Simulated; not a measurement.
# Tl2Ir2Se4, a composed functional: a self-consistent calculation at fixed positions

Program: an electronic-structure code (development build), plane waves with its own PAW datasets. The cell is a known structure type with other elements put in, then strained and with its atoms displaced. It was generated, and needn't be a real material.

## Input

Lengths are in Å, energies in eV and positions fractional. Keys for the starting density, mixing and convergence are left out.

```yaml
crystal:
  lattice:
    - [0.055094, 5.625694, 0.00893]
    - [6.191691, -2.752367, 0.012333]
    - [2.931447, 2.831018, -6.524623]
  atoms:
    - { symbol: Tl, position: [0.042327, 0.702945, 0.638791] }
    - { symbol: Tl, position: [0.958399, 0.282777, 0.365567] }
    - { symbol: Ir, position: [0.254962, 0.00367, 0.992793] }
    - { symbol: Ir, position: [0.752282, 0.009224, 0.99336] }
    - { symbol: Se, position: [0.238497, 0.203823, 0.692869] }
    - { symbol: Se, position: [0.738203, 0.768691, 0.301822] }
    - { symbol: Se, position: [0.408589, 0.74414, 0.893709] }
    - { symbol: Se, position: [0.582982, 0.267454, 0.092526] }
kpoints:
  mp_grid: { grid: [4, 3, 3], shift: [0.0, 0.0, 0.0] }
magnetization:
  spin_polarized: false
scf:
  occupations: { method: cold, width: 0.0652 }
  lower_state_search: "off"
hamiltonian:
  pseudopotentials: { kind: paw }
  xc: { exchange: r2scan, correlation: pbesol }
basis:
  ecutwfc: 500
```

## Result

- Free energy: -68806.8959 eV per cell, -8600.8620 eV per atom (its zero depends on the PAW datasets)
- Energy extrapolated to zero smearing: -68806.8957 eV per cell
- Valence electrons: 124
- k-points at the start of the run: 19
- Spin: not polarised

Electrons near each atom are the smooth valence density's integral over a sphere (radii in Å: Tl 1.40, Ir 1.40, Se 1.40). The spheres may overlap, only waves up to 11 Å⁻¹ are summed, and the values aren't ionic charges.

| Atom | Electrons |
|---|---|
| Tl 1 | 11.12 |
| Tl 2 | 11.09 |
| Ir 3 | 15.98 |
| Ir 4 | 15.95 |
| Se 5 | 15.09 |
| Se 6 | 14.97 |
| Se 7 | 15.09 |
| Se 8 | 15.08 |

Long-wave Fourier components of the smooth valence density, as its integral over the cell times exp(-iG·r), in electrons:

| h k l | d, Å | Re | Im |
|---|---|---|---|
| 0 0 1 | 6.537 | 29.4 | 2.35 |
| 0 1 0 | 5.689 | 27.2 | -0.80 |
| 0 1 1 | 5.540 | 22.5 | 2.05 |
| 1 0 1 | 5.048 | 6.27 | 1.70 |
| 1 -1 0 | 4.984 | 3.80 | -0.68 |
| 1 0 0 | 4.475 | -4.62 | -0.62 |
| 1 -1 1 | 4.415 | -9.26 | -3.65 |
| 1 0 2 | 3.643 | -16.5 | -0.85 |
| 0 1 -1 | 3.627 | 26.2 | -3.80 |
| 1 -1 -1 | 3.626 | -15.1 | 0.67 |
| 0 1 2 | 3.512 | -2.79 | -2.00 |
| 1 1 1 | 3.352 | 22.4 | 2.49 |
| 1 -2 0 | 3.290 | 18.4 | 2.16 |
| 0 0 2 | 3.268 | 8.53 | 1.96 |

This state isn't known to be the ground state.
